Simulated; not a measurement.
# Cs2Se4Cd6, PBE: a self-consistent calculation at fixed positions

Program: an electronic-structure code (development build), plane waves with its own PAW datasets. The cell is a known structure type with other elements put in, then strained and with its atoms displaced. It was generated, and needn't be a real material.

## Input

Lengths are in Å, energies in eV and positions fractional. Keys for the starting density, mixing and convergence are left out.

```yaml
crystal:
  lattice:
    - [0.090575, 4.505741, 0.03031]
    - [8.252001, -2.0835, -0.047522]
    - [3.632869, 0.015552, -8.96542]
  atoms:
    - { symbol: Cs, position: [0.116473, 0.270293, 0.955173] }
    - { symbol: Cs, position: [0.862451, 0.727738, 0.0359] }
    - { symbol: Se, position: [0.201364, 0.365505, 0.31581] }
    - { symbol: Se, position: [0.794628, 0.624366, 0.675014] }
    - { symbol: Cd, position: [0.5809, 0.195394, 0.352792] }
    - { symbol: Cd, position: [0.41011, 0.822763, 0.643427] }
    - { symbol: Cd, position: [0.681147, 0.364574, 0.589177] }
    - { symbol: Cd, position: [0.308589, 0.628879, 0.424517] }
    - { symbol: Cd, position: [0.087388, 0.123677, 0.600323] }
    - { symbol: Cd, position: [0.941588, 0.880113, 0.398016] }
    - { symbol: Se, position: [0.520822, 0.054, 0.760292] }
    - { symbol: Se, position: [0.47889, 0.955743, 0.239802] }
kpoints:
  mp_grid: { grid: [4, 3, 2], shift: [0.0, 0.0, 0.5] }
magnetization:
  spin_polarized: false
scf:
  occupations: { method: fermi_dirac }
  lower_state_search: "off"
hamiltonian:
  pseudopotentials: { kind: paw }
  xc: pbe
basis:
  ecutwfc: 420
```

## Result

- Free energy: -82746.4146 eV per cell, -6895.5345 eV per atom (its zero depends on the PAW datasets)
- Energy extrapolated to zero smearing: -82746.3231 eV per cell
- Valence electrons: 202
- k-points at the start of the run: 12
- Spin: not polarised

Electrons near each atom are the smooth valence density's integral over a sphere (radii in Å: Cs 1.40, Se 1.40, Cd 1.40). The spheres may overlap, only waves up to 11 Å⁻¹ are summed, and the values aren't ionic charges.

| Atom | Electrons |
|---|---|
| Cs 1 | 6.70 |
| Cs 2 | 6.69 |
| Se 3 | 15.10 |
| Se 4 | 15.05 |
| Cd 5 | 18.85 |
| Cd 6 | 18.80 |
| Cd 7 | 18.86 |
| Cd 8 | 18.76 |
| Cd 9 | 18.81 |
| Cd 10 | 18.79 |
| Se 11 | 15.18 |
| Se 12 | 15.10 |

Long-wave Fourier components of the smooth valence density, as its integral over the cell times exp(-iG·r), in electrons:

| h k l | d, Å | Re | Im |
|---|---|---|---|
| 0 0 1 | 8.951 | -82.8 | 1.02 |
| 0 1 0 | 7.673 | 22.2 | -3.22 |
| 0 1 1 | 7.368 | -4.98 | -0.08 |
| 0 1 -1 | 4.968 | 5.75 | 0.25 |
| 0 1 2 | 4.723 | -14.6 | 4.69 |
| 0 0 2 | 4.475 | -15.9 | -1.99 |
| 1 0 0 | 4.371 | -22.9 | -3.34 |
| 1 -1 0 | 4.272 | -15.2 | -5.46 |
| 0 2 1 | 4.140 | 30.4 | 0.95 |
| 1 0 1 | 4.084 | -11.1 | 2.21 |
| 1 -1 -1 | 4.046 | -15.1 | 4.90 |
| 0 2 0 | 3.836 | -12.2 | 0.88 |
| 1 0 -1 | 3.788 | 22.3 | 4.67 |
| 1 -1 1 | 3.689 | 16.8 | 1.93 |

This state isn't known to be the ground state.
